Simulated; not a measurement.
# O4YbClBi2, PBE: a self-consistent calculation at fixed positions

Program: an electronic-structure code (development build), plane waves with its own PAW datasets. The cell is a known structure type with other elements put in, at an estimated volume. It was generated, and needn't be a real material.

## Input

Lengths are in Å, energies in eV and positions fractional. Keys for the starting density, mixing and convergence are left out.

```yaml
crystal:
  lattice:
    - [3.818534, 0.0, 0.0]
    - [0.0, 3.818534, 0.0]
    - [0.0, 0.0, 8.791901]
  atoms:
    - { symbol: O, position: [0.5, 0.0, 0.839] }
    - { symbol: O, position: [0.0, 0.5, 0.839] }
    - { symbol: O, position: [0.5, 0.0, 0.161] }
    - { symbol: O, position: [0.0, 0.5, 0.161] }
    - { symbol: Yb, position: [0.0, 0.0, 0.0] }
    - { symbol: Cl, position: [0.0, 0.0, 0.5] }
    - { symbol: Bi, position: [0.5, 0.5, 0.7166] }
    - { symbol: Bi, position: [0.5, 0.5, 0.2834] }
kpoints:
  mp_grid: { grid: [5, 5, 2], shift: [0.0, 0.0, 0.5] }
magnetization:
  spin_polarized: false
scf:
  occupations: { method: fermi_dirac }
  lower_state_search: "off"
hamiltonian:
  pseudopotentials: { kind: paw }
  xc: pbe
basis:
  ecutwfc: 420
```

## Result

- Free energy: -41941.7848 eV per cell, -5242.7231 eV per atom (its zero depends on the PAW datasets)
- Energy extrapolated to zero smearing: -41941.6539 eV per cell
- Valence electrons: 85
- k-points at the start of the run: 6
- Spin: not polarised

Electrons near each atom are the smooth valence density's integral over a sphere (radii in Å: O 0.95, Yb 1.40, Cl 1.28, Bi 1.40). The spheres may overlap, only waves up to 11 Å⁻¹ are summed, and the values aren't ionic charges.

| Atom | Electrons |
|---|---|
| O 1 | 5.71 |
| O 2 | 5.71 |
| O 3 | 5.71 |
| O 4 | 5.71 |
| Yb 5 | 22.03 |
| Cl 6 | 6.21 |
| Bi 7 | 12.82 |
| Bi 8 | 12.82 |

Long-wave Fourier components of the smooth valence density, as its integral over the cell times exp(-iG·r), in electrons:

| h k l | d, Å | Re | Im |
|---|---|---|---|
| 0 0 1 | 8.792 | 22.8 | 0.00 |
| 0 0 2 | 4.396 | -4.05 | 0.00 |
| 0 1 0 | 3.818 | 3.86 | 0.00 |
| 1 0 0 | 3.818 | 3.86 | 0.00 |
| 0 1 1 | 3.502 | 17.4 | 0.00 |
| 0 1 -1 | 3.502 | 17.4 | 0.00 |
| 1 0 1 | 3.502 | 17.4 | 0.00 |
| 1 0 -1 | 3.502 | 17.4 | 0.00 |
| 0 0 3 | 2.931 | 4.07 | 0.00 |
| 0 1 2 | 2.883 | 33.0 | 0.00 |
| 0 1 -2 | 2.883 | 33.0 | 0.00 |
| 1 0 2 | 2.883 | 33.0 | 0.00 |
| 1 0 -2 | 2.883 | 33.0 | 0.00 |
| 1 1 0 | 2.700 | 15.4 | 0.00 |

This state isn't known to be the ground state.
